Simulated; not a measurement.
# P5Se8Tl, a composed functional: a self-consistent calculation at fixed positions

Program: an electronic-structure code (development build), plane waves with its own PAW datasets. The cell is a known structure type with other elements put in, then strained and with its atoms displaced. It was generated, and needn't be a real material.

## Input

Lengths are in Å, energies in eV and positions fractional. Keys for the starting density, mixing and convergence are left out.

```yaml
crystal:
  lattice:
    - [0.009704, 3.564475, -0.006345]
    - [9.419835, -1.756541, 0.022665]
    - [2.19841, 0.021858, -8.849678]
  atoms:
    - { symbol: P, position: [0.52438, 0.006986, 0.497411] }
    - { symbol: Se, position: [0.23902, 0.513126, 0.664846] }
    - { symbol: Se, position: [0.748478, 0.488087, 0.34143] }
    - { symbol: Se, position: [0.531685, 0.180417, 0.680045] }
    - { symbol: Se, position: [0.447493, 0.838944, 0.297198] }
    - { symbol: P, position: [0.172914, 0.29821, 0.505149] }
    - { symbol: P, position: [0.868576, 0.718476, 0.484703] }
    - { symbol: Tl, position: [0.971195, 0.983283, 0.002886] }
    - { symbol: Se, position: [0.642787, 0.323128, 0.009355] }
    - { symbol: Se, position: [0.356833, 0.692039, 0.995761] }
    - { symbol: P, position: [0.738557, 0.594224, 0.858831] }
    - { symbol: P, position: [0.19669, 0.43226, 0.141228] }
    - { symbol: Se, position: [0.912008, 0.858788, 0.69102] }
    - { symbol: Se, position: [0.111404, 0.140707, 0.325901] }
kpoints:
  mp_grid: { grid: [5, 2, 2], shift: [0.0, 0.0, 0.5] }
magnetization:
  spin_polarized: false
scf:
  occupations: { method: fermi_dirac }
  lower_state_search: "off"
hamiltonian:
  pseudopotentials: { kind: paw }
  xc: { exchange: pbe, correlation: none }
basis:
  ecutwfc: 420
```

## Result

- Free energy: -58390.4679 eV per cell, -4170.7477 eV per atom (its zero depends on the PAW datasets)
- Energy extrapolated to zero smearing: -58390.4082 eV per cell
- Valence electrons: 166
- k-points at the start of the run: 10
- Spin: not polarised

Electrons near each atom are the smooth valence density's integral over a sphere (radii in Å: P 1.39, Se 1.40, Tl 1.40). The spheres may overlap, only waves up to 11 Å⁻¹ are summed, and the values aren't ionic charges.

| Atom | Electrons |
|---|---|
| P 1 | 4.38 |
| Se 2 | 14.88 |
| Se 3 | 14.95 |
| Se 4 | 15.06 |
| Se 5 | 14.97 |
| P 6 | 4.46 |
| P 7 | 4.21 |
| Tl 8 | 11.19 |
| Se 9 | 14.97 |
| Se 10 | 15.11 |
| P 11 | 4.41 |
| P 12 | 4.35 |
| Se 13 | 15.01 |
| Se 14 | 15.06 |

Long-wave Fourier components of the smooth valence density, as its integral over the cell times exp(-iG·r), in electrons:

| h k l | d, Å | Re | Im |
|---|---|---|---|
| 0 1 0 | 9.151 | -2.41 | 1.66 |
| 0 0 1 | 8.854 | -4.79 | -0.82 |
| 0 1 1 | 7.294 | -6.61 | 3.85 |
| 0 1 -1 | 5.717 | -1.75 | 6.45 |
| 0 2 0 | 4.576 | -1.07 | 5.05 |
| 0 2 1 | 4.531 | -5.47 | 2.61 |
| 0 0 2 | 4.427 | -5.13 | -1.21 |
| 0 1 2 | 4.421 | -11.1 | -1.40 |
| 0 2 -1 | 3.719 | -15.1 | 7.07 |
| 0 1 -2 | 3.657 | -4.11 | -2.55 |
| 0 2 2 | 3.647 | -1.81 | 1.17 |
| 1 0 0 | 3.502 | -9.10 | -1.35 |
| 1 -1 0 | 3.496 | 3.03 | -3.35 |
| 1 0 1 | 3.312 | -7.16 | 4.10 |

This state isn't known to be the ground state.
